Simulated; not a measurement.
# BaIrO3, r2SCAN with spin-orbit coupling: a self-consistent calculation at fixed positions

Program: an electronic-structure code (development build), plane waves with its own PAW datasets. The cell is strained, with displaced atoms. It was generated, and needn't be a real material.

## Input

Lengths are in Å, energies in eV and positions fractional. Keys for the starting density, mixing and convergence are left out.

```yaml
crystal:
  lattice:
    - [4.004295, 0.007189, -0.002463]
    - [0.007189, 4.006885, -0.007665]
    - [-0.002463, -0.007665, 3.997946]
  atoms:
    - { symbol: Ba, position: [0.472875, 0.513029, 0.49732] }
    - { symbol: Ir, position: [0.996534, 0.992159, 0.016063] }
    - { symbol: O, position: [0.019166, 0.513087, 0.996269] }
    - { symbol: O, position: [0.504816, 0.983459, 0.987469] }
    - { symbol: O, position: [0.032956, 0.98732, 0.515358] }
kpoints:
  mp_grid: { grid: [5, 5, 5], shift: [0.0, 0.0, 0.5] }
magnetization:
  noncollinear: true
  spin_orbit: true
scf:
  occupations: { method: fermi_dirac }
hamiltonian:
  pseudopotentials: { kind: paw_fr }
  xc: r2scan
basis:
  ecutwfc: 500
```

## Result

- Free energy: -19581.3975 eV per cell, -3916.2795 eV per atom (its zero depends on the PAW datasets)
- Energy extrapolated to zero smearing: -19581.3537 eV per cell
- Valence electrons: 45
- k-points at the start of the run: 63
- Spin: spinor wavefunctions, with every site's spin moment under 0.01 μB

Electrons near each atom are the smooth valence density's integral over a sphere (radii in Å: Ba 1.40, Ir 1.40, O 0.95). The spheres may overlap, only waves up to 11 Å⁻¹ are summed, and the values aren't ionic charges.

| Atom | Electrons |
|---|---|
| Ba 1 | 7.45 |
| Ir 2 | 16.43 |
| O 3 | 5.78 |
| O 4 | 5.77 |
| O 5 | 5.77 |

Long-wave Fourier components of the smooth valence density, as its integral over the cell times exp(-iG·r), in electrons:

| h k l | d, Å | Re | Im |
|---|---|---|---|
| 0 1 0 | 4.007 | 12.0 | 2.40 |
| 1 0 0 | 4.004 | 11.9 | -2.16 |
| 0 0 1 | 3.998 | 12.0 | -0.29 |
| 1 1 0 | 2.837 | 7.98 | 0.94 |
| 0 1 -1 | 2.836 | 7.91 | 0.90 |
| 1 0 -1 | 2.831 | 7.82 | 1.96 |
| 1 0 1 | 2.828 | 8.01 | 0.51 |
| 1 -1 0 | 2.827 | 7.67 | 0.04 |
| 0 1 1 | 2.825 | 7.81 | 0.43 |
| 1 1 -1 | 2.318 | -5.44 | 2.12 |
| 1 -1 1 | 2.310 | -5.13 | 0.22 |
| 1 1 1 | 2.310 | -5.21 | 0.51 |
| 1 -1 -1 | 2.306 | -5.21 | 1.84 |
| 0 2 0 | 2.003 | 15.5 | 1.01 |

This state isn't known to be the ground state.
